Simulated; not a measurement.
# Pd3S8Sb2, a composed functional: a self-consistent calculation at fixed positions

Program: an electronic-structure code (development build), plane waves with its own PAW datasets. The cell is a known structure type with other elements put in, then strained and with its atoms displaced. It was generated, and needn't be a real material.

## Input

Lengths are in Å, energies in eV and positions fractional. Keys for the starting density, mixing and convergence are left out.

```yaml
crystal:
  lattice:
    - [7.120112, -0.013009, 0.051026]
    - [-3.571322, 6.159044, -0.00398]
    - [0.054035, 0.02633, 7.528652]
  atoms:
    - { symbol: Pd, position: [0.53041, 0.003353, 0.99088] }
    - { symbol: Pd, position: [0.99671, 0.515003, 0.977403] }
    - { symbol: Pd, position: [0.470935, 0.469664, 0.021021] }
    - { symbol: S, position: [0.17226, 0.823607, 0.172389] }
    - { symbol: S, position: [0.178995, 0.353168, 0.197576] }
    - { symbol: S, position: [0.632673, 0.809303, 0.16992] }
    - { symbol: S, position: [0.835332, 0.17065, 0.851016] }
    - { symbol: S, position: [0.309766, 0.165098, 0.815771] }
    - { symbol: S, position: [0.78641, 0.619535, 0.830335] }
    - { symbol: Sb, position: [0.289999, 0.657567, 0.255631] }
    - { symbol: Sb, position: [0.663815, 0.309024, 0.708739] }
    - { symbol: S, position: [0.33563, 0.679527, 0.575683] }
    - { symbol: S, position: [0.630807, 0.320396, 0.397543] }
kpoints:
  mp_grid: { grid: [3, 3, 3], shift: [0.0, 0.5, 0.5] }
magnetization:
  spin_polarized: false
scf:
  occupations: { method: fermi_dirac }
  lower_state_search: "off"
hamiltonian:
  pseudopotentials: { kind: paw }
  xc: { exchange: { b88: 0.22, rpbe: 0.78 }, correlation: vwn5 }
basis:
  ecutwfc: 420
```

## Result

- Free energy: -41584.5090 eV per cell, -3198.8084 eV per atom (its zero depends on the PAW datasets)
- Energy extrapolated to zero smearing: -41584.4451 eV per cell
- Valence electrons: 132
- k-points at the start of the run: 14
- Spin: not polarised

Electrons near each atom are the smooth valence density's integral over a sphere (radii in Å: Pd 1.40, S 1.32, Sb 1.40). The spheres may overlap, only waves up to 11 Å⁻¹ are summed, and the values aren't ionic charges.

| Atom | Electrons |
|---|---|
| Pd 1 | 17.56 |
| Pd 2 | 17.48 |
| Pd 3 | 17.53 |
| S 4 | 6.08 |
| S 5 | 5.97 |
| S 6 | 5.63 |
| S 7 | 5.76 |
| S 8 | 5.36 |
| S 9 | 5.70 |
| Sb 10 | 14.62 |
| Sb 11 | 13.70 |
| S 12 | 5.22 |
| S 13 | 5.25 |

Long-wave Fourier components of the smooth valence density, as its integral over the cell times exp(-iG·r), in electrons:

| h k l | d, Å | Re | Im |
|---|---|---|---|
| 0 0 1 | 7.528 | 50.8 | -0.67 |
| 1 -1 0 | 6.172 | -32.2 | 0.45 |
| 1 0 0 | 6.152 | -28.3 | -2.37 |
| 0 1 0 | 6.152 | -29.3 | -3.18 |
| 1 0 1 | 4.801 | -32.0 | 1.43 |
| 1 -1 1 | 4.794 | 12.9 | 0.40 |
| 0 1 1 | 4.780 | 14.4 | 4.19 |
| 1 -1 -1 | 4.752 | -28.6 | 6.07 |
| 0 1 -1 | 4.747 | -31.3 | -2.90 |
| 1 0 -1 | 4.727 | 17.7 | -1.03 |
| 0 0 2 | 3.764 | 11.4 | -1.14 |
| 2 -1 0 | 3.560 | 5.03 | -4.41 |
| 1 -2 0 | 3.560 | 6.61 | 7.60 |
| 1 1 0 | 3.548 | 6.41 | 11.2 |

This state isn't known to be the ground state.
